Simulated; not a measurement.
# SnSe4Cu2Hg, r2SCAN50: a self-consistent calculation at fixed positions

Program: an electronic-structure code (development build), plane waves with its own PAW datasets. The cell matches entry 1531986 of the Crystallography Open Database, at 1.001 times its volume per atom.

## Input

Lengths are in Å, energies in eV and positions fractional. Keys for the starting density, mixing and convergence are left out.

```yaml
crystal:
  lattice:
    - [-2.91537577, 2.91537577, 5.71086141]
    - [2.91537577, -2.91537577, 5.71086141]
    - [2.91537577, 2.91537577, -5.71086141]
  atoms:
    - { symbol: Sn, position: [0.5, 0.5, 0.0] }
    - { symbol: Se, position: [0.3973, 0.3973, 0.5182] }
    - { symbol: Se, position: [0.6027, 0.1209, 0.0] }
    - { symbol: Se, position: [0.8791, 0.8791, 0.4818] }
    - { symbol: Se, position: [0.1209, 0.6027, 0.0] }
    - { symbol: Cu, position: [0.75, 0.25, 0.5] }
    - { symbol: Cu, position: [0.25, 0.75, 0.5] }
    - { symbol: Hg, position: [0.0, 0.0, 0.0] }
kpoints:
  mp_grid: { grid: [2, 2, 3], shift: [0, 0, 0] }
magnetization:
  spin_polarized: false
scf:
  occupations: { method: cold, width: 0.1489 }
hamiltonian:
  pseudopotentials: { kind: paw }
  xc: r2scan50
basis:
  ecutwfc: 500
```

## Result

The hybrid ran on the mesh above. Its free energy and density were then corrected to a 4×4×5 mesh, by adding the change that an r2SCAN run showed between the two meshes.

- Free energy: -55025.8937 eV per cell, -6878.2367 eV per atom (its zero depends on the PAW datasets)
- Valence electrons: 136
- k-points at the start of the run: 6
- Spin: not polarised

Electrons near each atom are the smooth valence density's integral over a sphere (radii in Å: Sn 1.40, Se 1.40, Cu 1.40, Hg 1.40). The spheres may overlap, only waves up to 11 Å⁻¹ are summed, and the values aren't ionic charges.

| Atom | Electrons |
|---|---|
| Sn 1 | 12.27 |
| Se 2 | 15.18 |
| Se 3 | 15.18 |
| Se 4 | 15.18 |
| Se 5 | 15.18 |
| Cu 6 | 18.67 |
| Cu 7 | 18.67 |
| Hg 8 | 18.58 |

Long-wave Fourier components of the smooth valence density, as its integral over the cell times exp(-iG·r), in electrons:

| h k l | d, Å | Re | Im |
|---|---|---|---|
| 1 1 -1 | 5.711 | -15.6 | 0.00 |
| 0 1 0 | 5.193 | 3.57 | 0.00 |
| 0 1 -1 | 5.193 | 3.57 | 0.00 |
| 1 0 0 | 5.193 | 3.57 | 0.00 |
| 1 0 -1 | 5.193 | 3.57 | 0.00 |
| 0 0 1 | 4.123 | -7.46 | 0.00 |
| 1 -1 0 | 4.123 | -7.46 | 0.00 |
| 0 2 -1 | 3.343 | 53.0 | -45.8 |
| 1 1 0 | 3.343 | 53.0 | 45.8 |
| 1 1 -2 | 3.343 | 53.0 | 45.8 |
| 2 0 -1 | 3.343 | 53.0 | -45.8 |
| 1 2 -2 | 3.188 | 6.94 | 0.00 |
| 1 2 -1 | 3.188 | 6.94 | 0.00 |
| 2 1 -2 | 3.188 | 6.94 | 0.00 |

This state isn't known to be the ground state.
